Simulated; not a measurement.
# La4Si4Li2K2Se2, LDA: a self-consistent calculation at fixed positions

Program: an electronic-structure code (development build), plane waves with its own PAW datasets. The cell is a stack of two films. It was generated, and needn't be a real material.

## Input

Lengths are in Å, energies in eV and positions fractional. Keys for the starting density, mixing and convergence are left out.

```yaml
crystal:
  lattice:
    - [7.809881, 0.018439, -0.022456]
    - [0.010041, 4.305337, 0.008807]
    - [-0.032438, 0.023359, 11.441009]
  atoms:
    - { symbol: La, position: [0.269432, 0.029322, 0.45584] }
    - { symbol: La, position: [0.392321, 0.474921, 0.201964] }
    - { symbol: La, position: [0.737341, 0.03444, 0.090206] }
    - { symbol: La, position: [0.894042, 0.470553, 0.352136] }
    - { symbol: Si, position: [0.082262, 0.038992, 0.199214] }
    - { symbol: Si, position: [0.529577, 0.488281, 0.458863] }
    - { symbol: Si, position: [0.610209, 0.981503, 0.346823] }
    - { symbol: Si, position: [0.01612, 0.52578, 0.065999] }
    - { symbol: Li, position: [0.964009, 0.949817, 0.676906] }
    - { symbol: Li, position: [0.956229, 0.455865, 0.878959] }
    - { symbol: K, position: [0.605393, 0.435597, 0.668097] }
    - { symbol: K, position: [0.335606, 0.960275, 0.870452] }
    - { symbol: Se, position: [0.16496, 0.441282, 0.69431] }
    - { symbol: Se, position: [0.75779, 0.949533, 0.875978] }
kpoints:
  mp_grid: { grid: [3, 4, 2], shift: [0.5, 0.0, 0.0] }
magnetization:
  spin_polarized: false
scf:
  occupations: { method: fermi_dirac, width: 0.0167 }
  lower_state_search: "off"
hamiltonian:
  pseudopotentials: { kind: paw }
  xc: lda
basis:
  ecutwfc: 420
```

## Result

- Free energy: -40908.0883 eV per cell, -2922.0063 eV per atom (its zero depends on the PAW datasets)
- Energy extrapolated to zero smearing: -40908.0803 eV per cell
- Valence electrons: 116
- k-points at the start of the run: 14
- Spin: not polarised

Electrons near each atom are the smooth valence density's integral over a sphere (radii in Å: La 1.40, Si 1.40, Li 1.40, K 1.40, Se 1.40). The spheres may overlap, only waves up to 11 Å⁻¹ are summed, and the values aren't ionic charges.

| Atom | Electrons |
|---|---|
| La 1 | 8.27 |
| La 2 | 8.25 |
| La 3 | 8.44 |
| La 4 | 8.25 |
| Si 5 | 3.23 |
| Si 6 | 3.42 |
| Si 7 | 3.30 |
| Si 8 | 3.18 |
| Li 9 | 2.55 |
| Li 10 | 2.94 |
| K 11 | 7.96 |
| K 12 | 7.84 |
| Se 13 | 14.98 |
| Se 14 | 15.22 |

Long-wave Fourier components of the smooth valence density, as its integral over the cell times exp(-iG·r), in electrons:

| h k l | d, Å | Re | Im |
|---|---|---|---|
| 0 0 1 | 11.441 | 2.81 | 8.56 |
| 1 0 0 | 7.810 | 1.81 | 2.20 |
| 1 0 -1 | 6.468 | -1.31 | 12.4 |
| 1 0 1 | 6.433 | 4.37 | 20.3 |
| 0 0 2 | 5.720 | -14.0 | 7.20 |
| 1 0 -2 | 4.628 | 7.99 | 7.09 |
| 1 0 2 | 4.602 | -14.3 | 7.18 |
| 0 1 0 | 4.305 | 0.32 | -6.45 |
| 0 1 1 | 4.035 | 17.5 | 6.89 |
| 0 1 -1 | 4.024 | 18.7 | 6.15 |
| 2 0 0 | 3.905 | -20.3 | -1.25 |
| 0 0 3 | 3.814 | 0.17 | -2.93 |
| 1 1 0 | 3.778 | -10.0 | 12.6 |
| 1 -1 0 | 3.763 | 0.15 | 14.6 |

This state isn't known to be the ground state.
